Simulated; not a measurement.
# Cl4Bi2Ag2S2, PBE: a self-consistent calculation at fixed positions

Program: an electronic-structure code (development build), plane waves with its own PAW datasets. The cell matches entry 1509234 of the Crystallography Open Database, at 1.013 times its volume per atom.

## Input

Lengths are in Å, energies in eV and positions fractional. Keys for the starting density, mixing and convergence are left out.

```yaml
crystal:
  lattice:
    - [3.988632, 0.0, 0.0]
    - [1.994316, -6.886443, 0.0]
    - [0.0, 0.0, -8.863181]
  atoms:
    - { symbol: Cl, position: [0.34378, 0.31244, 0.43785] }
    - { symbol: Cl, position: [0.65622, 0.68756, 0.93785] }
    - { symbol: Cl, position: [0.65622, 0.68756, 0.56215] }
    - { symbol: Cl, position: [0.34378, 0.31244, 0.06215] }
    - { symbol: Bi, position: [0.29152, 0.41696, 0.75] }
    - { symbol: Bi, position: [0.70848, 0.58304, 0.25] }
    - { symbol: Ag, position: [0.0, 0.0, 0.5] }
    - { symbol: Ag, position: [0.0, 0.0, 0.0] }
    - { symbol: S, position: [0.91903, 0.16194, 0.75] }
    - { symbol: S, position: [0.08097, 0.83806, 0.25] }
kpoints:
  mp_grid: { grid: [5, 3, 2], shift: [0.5, 0.5, 0.5] }
magnetization:
  spin_polarized: false
scf:
  occupations: { method: gaussian, width: 0.0357 }
  lower_state_search: "off"
hamiltonian:
  pseudopotentials: { kind: paw }
  xc: pbe
basis:
  ecutwfc: 420
```

## Result

- Free energy: -46102.4144 eV per cell, -4610.2414 eV per atom (its zero depends on the PAW datasets)
- Energy extrapolated to zero smearing: -46102.4144 eV per cell
- Valence electrons: 108
- k-points at the start of the run: 8
- Spin: not polarised

Electrons near each atom are the smooth valence density's integral over a sphere (radii in Å: Cl 1.28, Bi 1.40, Ag 1.40, S 1.32). The spheres may overlap, only waves up to 11 Å⁻¹ are summed, and the values aren't ionic charges.

| Atom | Electrons |
|---|---|
| Cl 1 | 6.17 |
| Cl 2 | 6.17 |
| Cl 3 | 6.17 |
| Cl 4 | 6.17 |
| Bi 5 | 12.56 |
| Bi 6 | 12.56 |
| Ag 7 | 17.97 |
| Ag 8 | 17.97 |
| S 9 | 5.36 |
| S 10 | 5.36 |

Long-wave Fourier components of the smooth valence density, as its integral over the cell times exp(-iG·r), in electrons:

| h k l | d, Å | Re | Im |
|---|---|---|---|
| 0 1 0 | 6.886 | 8.54 | 0.00 |
| 0 1 1 | 5.438 | 11.6 | 0.00 |
| 0 1 -1 | 5.438 | -11.6 | 0.00 |
| 0 0 2 | 4.432 | 16.2 | 0.00 |
| 1 0 0 | 3.831 | 20.4 | 0.00 |
| 1 1 0 | 3.831 | 20.4 | 0.00 |
| 0 1 2 | 3.727 | 36.6 | 0.00 |
| 0 1 -2 | 3.727 | 36.6 | 0.00 |
| 1 0 1 | 3.517 | 8.82 | 0.00 |
| 1 0 -1 | 3.517 | -8.82 | 0.00 |
| 1 1 1 | 3.517 | -8.82 | 0.00 |
| 1 1 -1 | 3.517 | 8.82 | 0.00 |
| 0 2 0 | 3.443 | 21.8 | 0.00 |
| 0 2 1 | 3.209 | -5.14 | 0.00 |

This state isn't known to be the ground state.
